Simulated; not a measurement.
# NdB6, r2SCAN: a self-consistent calculation at fixed positions

Program: an electronic-structure code (development build), plane waves with its own PAW datasets. The cell is a known structure type with other elements put in, at an estimated volume. It was generated, and needn't be a real material.

## Input

Lengths are in Å, energies in eV and positions fractional. Keys for the starting density, mixing and convergence are left out.

```yaml
crystal:
  lattice:
    - [4.2072318, 0.0, 0.0]
    - [0.0, 4.2072318, 0.0]
    - [0.0, 0.0, 4.2072318]
  atoms:
    - { symbol: Nd, position: [0.5, 0.5, 0.5] }
    - { symbol: B, position: [0.0, 0.0, 0.29823] }
    - { symbol: B, position: [0.0, 0.0, 0.70177] }
    - { symbol: B, position: [0.29823, 0.0, 0.0] }
    - { symbol: B, position: [0.70177, 0.0, 0.0] }
    - { symbol: B, position: [0.0, 0.29823, 0.0] }
    - { symbol: B, position: [0.0, 0.70177, 0.0] }
kpoints:
  mp_grid: { grid: [4, 4, 4], shift: [0.0, 0.0, 0.0] }
magnetization:
  spin_polarized: false
scf:
  occupations: { method: cold, width: 0.1368 }
hamiltonian:
  pseudopotentials: { kind: paw }
  xc: r2scan
basis:
  ecutwfc: 500
```

## Result

- Free energy: -8285.5172 eV per cell, -1183.6453 eV per atom (its zero depends on the PAW datasets)
- Energy extrapolated to zero smearing: -8285.4997 eV per cell
- Valence electrons: 32
- k-points at the start of the run: 36 (the crystal's symmetry wasn't imposed)
- Spin: not polarised

Electrons near each atom are the smooth valence density's integral over a sphere (radii in Å: Nd 1.40, B 1.15). The spheres may overlap, only waves up to 11 Å⁻¹ are summed, and the values aren't ionic charges.

| Atom | Electrons |
|---|---|
| Nd 1 | 11.44 |
| B 2 | 3.50 |
| B 3 | 3.50 |
| B 4 | 3.50 |
| B 5 | 3.50 |
| B 6 | 3.50 |
| B 7 | 3.50 |

Long-wave Fourier components of the smooth valence density, as its integral over the cell times exp(-iG·r), in electrons:

| h k l | d, Å | Re | Im |
|---|---|---|---|
| 0 0 1 | 4.207 | -2.09 | 0.00 |
| 0 1 0 | 4.207 | -2.09 | 0.00 |
| 1 0 0 | 4.207 | -2.09 | 0.00 |
| 0 1 1 | 2.975 | 7.57 | 0.00 |
| 0 1 -1 | 2.975 | 7.56 | 0.00 |
| 1 0 1 | 2.975 | 7.57 | 0.00 |
| 1 0 -1 | 2.975 | 7.56 | 0.00 |
| 1 1 0 | 2.975 | 7.56 | 0.00 |
| 1 -1 0 | 2.975 | 7.57 | 0.00 |
| 1 1 1 | 2.429 | -6.61 | 0.00 |
| 1 1 -1 | 2.429 | -6.63 | 0.00 |
| 1 -1 1 | 2.429 | -6.61 | 0.00 |
| 1 -1 -1 | 2.429 | -6.61 | 0.00 |
| 0 0 2 | 2.104 | 5.12 | 0.00 |

This state isn't known to be the ground state.
